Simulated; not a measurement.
# Cl2MgYTiO3, r2SCAN +U: a self-consistent calculation at fixed positions

Program: an electronic-structure code (development build), plane waves with its own PAW datasets. The cell is a stack of two films. It was generated, and needn't be a real material.

## Input

Lengths are in Å, energies in eV and positions fractional. Keys for the starting density, mixing and convergence are left out.

```yaml
crystal:
  lattice:
    - [3.650246, 0.032752, 0.005768]
    - [-0.923681, -3.558059, -0.030017]
    - [0.015039, 0.079874, 9.695563]
  atoms:
    - { symbol: Cl, position: [0.02728, 0.248347, 0.402745] }
    - { symbol: Cl, position: [0.662018, 0.551863, 0.137683] }
    - { symbol: Mg, position: [0.325598, 0.88581, 0.284269] }
    - { symbol: "Y", position: [0.688054, 0.117686, 0.653436] }
    - { symbol: Ti, position: [0.18833, 0.677987, 0.873709] }
    - { symbol: O, position: [0.692007, 0.716909, 0.876553] }
    - { symbol: O, position: [0.223392, 0.175781, 0.872208] }
    - { symbol: O, position: [0.186275, 0.672685, 0.651515] }
kpoints:
  mp_grid: { grid: [5, 5, 2], shift: [0.5, 0.0, 0.5] }
magnetization:
  spin_polarized: true
scf:
  occupations: { method: fermi_dirac, width: 0.036 }
hamiltonian:
  pseudopotentials: { kind: paw }
  xc: r2scan
  hubbard: { projectors: atomic, sites: [{ species: Ti, l: d, u_eff: 1.47 }] }
total_charge: 1
basis:
  ecutwfc: 500
```

## Result

- Free energy: -12181.7001 eV per cell, -1522.7125 eV per atom (its zero depends on the PAW datasets)
- Energy extrapolated to zero smearing: -12181.7000 eV per cell
- Valence electrons: 64
- k-points at the start of the run: 25
- Spin: collinear, with every site's spin moment under 0.01 μB

Electrons near each atom are the smooth valence density's integral over a sphere (radii in Å: Cl 1.28, Mg 1.40, Y 1.40, Ti 1.40, O 0.95). The spheres may overlap, only waves up to 11 Å⁻¹ are summed, and the values aren't ionic charges.

| Atom | Electrons |
|---|---|
| Cl 1 | 6.32 |
| Cl 2 | 6.21 |
| Mg 3 | 8.92 |
| Y 4 | 8.76 |
| Ti 5 | 12.31 |
| O 6 | 5.82 |
| O 7 | 5.80 |
| O 8 | 5.70 |

Eigenvalues of the Hubbard occupation matrices (spin up; spin down):

- Ti 5 3d: 0.26 0.29 0.32 0.40 0.55; 0.26 0.29 0.32 0.40 0.55

Long-wave Fourier components of the smooth valence density, as its integral over the cell times exp(-iG·r), in electrons:

| h k l | d, Å | Re | Im |
|---|---|---|---|
| 0 0 1 | 9.695 | 4.06 | 11.3 |
| 0 0 2 | 4.847 | -11.5 | 11.1 |
| 0 1 0 | 3.549 | 1.61 | 9.85 |
| 1 0 0 | 3.525 | 0.24 | -10.3 |
| 0 1 -1 | 3.351 | -4.27 | 10.3 |
| 0 1 1 | 3.316 | -8.31 | 5.61 |
| 1 0 -1 | 3.314 | -2.99 | -4.99 |
| 1 0 1 | 3.312 | -2.04 | 2.56 |
| 0 0 3 | 3.232 | -0.33 | 14.7 |
| 1 -1 0 | 2.907 | -10.4 | 1.04 |
| 0 1 -2 | 2.886 | -1.08 | -7.50 |
| 1 0 -2 | 2.852 | -8.50 | -0.29 |
| 1 0 2 | 2.849 | 17.1 | 10.3 |
| 0 1 2 | 2.842 | -8.42 | -3.65 |

This state isn't known to be the ground state.
